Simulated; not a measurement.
# Mo, r2SCAN: a self-consistent calculation at fixed positions

Program: an electronic-structure code (development build), plane waves with its own PAW datasets. The system is an isolated atom, molecule or cluster in a periodic box.

## Input

Lengths are in Å, energies in eV and positions fractional. Keys for the starting density, mixing and convergence are left out.

```yaml
crystal:
  lattice:
    - [7.703757, 0.0, 0.0]
    - [0.0, 7.467552, 0.0]
    - [0.0, 0.0, 7.348457]
  atoms:
    - { symbol: Mo, position: [0.5, 0.5, 0.5], spin: 6.0 }
kpoints:
  mp_grid: { grid: [1, 1, 1], shift: [0.0, 0.0, 0.0] }
magnetization:
  spin_polarized: true
scf:
  occupations: { method: cold, width: 0.0129 }
hamiltonian:
  pseudopotentials: { kind: paw }
  xc: r2scan
basis:
  ecutwfc: 500
```

## Result

- Free energy: -4962.0641 eV per cell, -4962.0641 eV per atom (its zero depends on the PAW datasets)
- Energy extrapolated to zero smearing: -4962.0641 eV per cell
- Valence electrons: 14
- k-points at the start of the run: 1
- Spin: collinear
- Total spin moment of the cell: about 6.0 μB

Electrons near each atom are the smooth valence density's integral over a sphere (radii in Å: Mo 1.40). The spheres may overlap, only waves up to 11 Å⁻¹ are summed, and the values aren't ionic charges. The spin moments are the program's own, from other spheres that don't overlap.

| Atom | Electrons | Spin moment, μB |
|---|---|---|
| Mo 1 | 12.24 | 5.94 |

Long-wave Fourier components of the smooth valence density, as its integral over the cell times exp(-iG·r), in electrons:

| h k l | d, Å | Re | Im |
|---|---|---|---|
| 1 0 0 | 7.704 | -12.6 | 0.00 |
| 0 1 0 | 7.468 | -12.5 | 0.00 |
| 0 0 1 | 7.348 | -12.4 | 0.00 |
| 1 1 0 | 5.362 | 11.3 | 0.00 |
| 1 -1 0 | 5.362 | 11.3 | 0.00 |
| 1 0 1 | 5.317 | 11.3 | 0.00 |
| 1 0 -1 | 5.317 | 11.3 | 0.00 |
| 0 1 1 | 5.238 | 11.2 | 0.00 |
| 0 1 -1 | 5.238 | 11.2 | 0.00 |
| 1 1 1 | 4.331 | -10.3 | 0.00 |
| 1 1 -1 | 4.331 | -10.3 | 0.00 |
| 1 -1 1 | 4.331 | -10.3 | 0.00 |
| 1 -1 -1 | 4.331 | -10.3 | 0.00 |
| 2 0 0 | 3.852 | 9.59 | 0.00 |

This state isn't known to be the ground state.
